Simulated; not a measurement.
# Pd5I2Al, PBE: a self-consistent calculation at fixed positions

Program: an electronic-structure code (development build), plane waves with its own PAW datasets. The cell is strained, with displaced atoms. It was generated, and needn't be a real material.

## Input

Lengths are in Å, energies in eV and positions fractional. Keys for the starting density, mixing and convergence are left out.

```yaml
crystal:
  lattice:
    - [0.006023, 4.058602, -0.005799]
    - [4.056698, 0.006023, 0.004334]
    - [2.020901, 2.046309, -9.809265]
  atoms:
    - { symbol: Pd, position: [0.990232, 0.969636, 0.017198] }
    - { symbol: I, position: [0.205266, 0.186189, 0.630786] }
    - { symbol: I, position: [0.823134, 0.844459, 0.369378] }
    - { symbol: Pd, position: [0.560685, 0.114452, 0.827955] }
    - { symbol: Pd, position: [0.109446, 0.584458, 0.810783] }
    - { symbol: Pd, position: [0.427029, 0.871258, 0.182802] }
    - { symbol: Pd, position: [0.922482, 0.412974, 0.205652] }
    - { symbol: Al, position: [0.510864, 0.469937, 0.989626] }
kpoints:
  mp_grid: { grid: [5, 5, 2], shift: [0.5, 0.5, 0.5] }
magnetization:
  spin_polarized: false
scf:
  occupations: { method: fermi_dirac }
  lower_state_search: "off"
hamiltonian:
  pseudopotentials: { kind: paw }
  xc: pbe
basis:
  ecutwfc: 420
```

## Result

- Free energy: -50430.1156 eV per cell, -6303.7644 eV per atom (its zero depends on the PAW datasets)
- Energy extrapolated to zero smearing: -50430.0476 eV per cell
- Valence electrons: 127
- k-points at the start of the run: 25
- Spin: not polarised

Electrons near each atom are the smooth valence density's integral over a sphere (radii in Å: Pd 1.40, I 1.40, Al 1.40). The spheres may overlap, only waves up to 11 Å⁻¹ are summed, and the values aren't ionic charges.

| Atom | Electrons |
|---|---|
| Pd 1 | 17.42 |
| I 2 | 15.13 |
| I 3 | 15.18 |
| Pd 4 | 17.43 |
| Pd 5 | 17.37 |
| Pd 6 | 17.42 |
| Pd 7 | 17.42 |
| Al 8 | 2.18 |

Long-wave Fourier components of the smooth valence density, as its integral over the cell times exp(-iG·r), in electrons:

| h k l | d, Å | Re | Im |
|---|---|---|---|
| 0 0 1 | 9.809 | 24.1 | -2.76 |
| 0 0 2 | 4.904 | -27.8 | 0.67 |
| 1 0 1 | 3.977 | 23.8 | -5.03 |
| 0 1 0 | 3.974 | 20.3 | 1.96 |
| 1 0 0 | 3.972 | 19.2 | -3.19 |
| 0 1 1 | 3.971 | 25.4 | 1.31 |
| 1 0 2 | 3.453 | -11.3 | 1.36 |
| 0 1 -1 | 3.450 | -12.6 | 5.47 |
| 1 0 -1 | 3.444 | -16.3 | 4.36 |
| 0 1 2 | 3.444 | 3.84 | 0.45 |
| 0 0 3 | 3.269 | -15.5 | 1.93 |
| 1 1 1 | 2.873 | -14.0 | 0.22 |
| 1 -1 0 | 2.865 | -12.7 | 1.12 |
| 1 0 3 | 2.825 | 27.0 | -0.20 |

This state isn't known to be the ground state.
